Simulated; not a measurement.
# Ga4YClBi2, r2SCAN: a self-consistent calculation at fixed positions

Program: an electronic-structure code (development build), plane waves with its own PAW datasets. The cell is a known structure type with other elements put in, then strained and with its atoms displaced. It was generated, and needn't be a real material.

## Input

Lengths are in Å, energies in eV and positions fractional. Keys for the starting density, mixing and convergence are left out.

```yaml
crystal:
  lattice:
    - [4.243088, -0.00157, -0.00667]
    - [-0.00157, 4.260544, -0.004872]
    - [-0.015396, -0.011246, 9.717204]
  atoms:
    - { symbol: Ga, position: [0.535972, 0.992096, 0.85692] }
    - { symbol: Ga, position: [0.980501, 0.477402, 0.845896] }
    - { symbol: Ga, position: [0.482259, 0.972479, 0.145267] }
    - { symbol: Ga, position: [0.015752, 0.501233, 0.149364] }
    - { symbol: "Y", position: [0.009931, 0.028021, 0.004188] }
    - { symbol: Cl, position: [0.002589, 0.982601, 0.508078] }
    - { symbol: Bi, position: [0.468962, 0.514401, 0.717926] }
    - { symbol: Bi, position: [0.497035, 0.484942, 0.278918] }
kpoints:
  mp_grid: { grid: [4, 4, 2], shift: [0.5, 0.5, 0.5] }
magnetization:
  spin_polarized: false
scf:
  occupations: { method: fermi_dirac }
  lower_state_search: "off"
hamiltonian:
  pseudopotentials: { kind: paw }
  xc: r2scan
basis:
  ecutwfc: 500
```

## Result

- Free energy: -44919.8647 eV per cell, -5614.9831 eV per atom (its zero depends on the PAW datasets)
- Energy extrapolated to zero smearing: -44919.8287 eV per cell
- Valence electrons: 100
- k-points at the start of the run: 16
- Spin: not polarised

Electrons near each atom are the smooth valence density's integral over a sphere (radii in Å: Ga 1.40, Y 1.40, Cl 1.28, Bi 1.40). The spheres may overlap, only waves up to 11 Å⁻¹ are summed, and the values aren't ionic charges.

| Atom | Electrons |
|---|---|
| Ga 1 | 12.53 |
| Ga 2 | 12.55 |
| Ga 3 | 12.59 |
| Ga 4 | 12.61 |
| Y 5 | 9.69 |
| Cl 6 | 6.15 |
| Bi 7 | 13.10 |
| Bi 8 | 13.13 |

Long-wave Fourier components of the smooth valence density, as its integral over the cell times exp(-iG·r), in electrons:

| h k l | d, Å | Re | Im |
|---|---|---|---|
| 0 0 1 | 9.717 | 27.9 | 0.13 |
| 0 0 2 | 4.859 | -19.9 | -1.54 |
| 0 1 0 | 4.261 | -8.59 | 0.11 |
| 1 0 0 | 4.243 | -8.04 | -1.32 |
| 0 1 -1 | 3.905 | 6.18 | -1.14 |
| 0 1 1 | 3.899 | 6.97 | -1.08 |
| 1 0 -1 | 3.893 | 8.09 | 0.24 |
| 1 0 1 | 3.884 | 2.36 | 1.59 |
| 0 0 3 | 3.239 | -24.5 | -0.05 |
| 0 1 -2 | 3.207 | 23.8 | -0.68 |
| 1 0 -2 | 3.201 | 29.0 | 1.47 |
| 0 1 2 | 3.200 | 29.7 | -0.49 |
| 1 0 2 | 3.191 | 17.5 | 0.38 |
| 1 -1 0 | 3.008 | -11.8 | 5.86 |

This state isn't known to be the ground state.
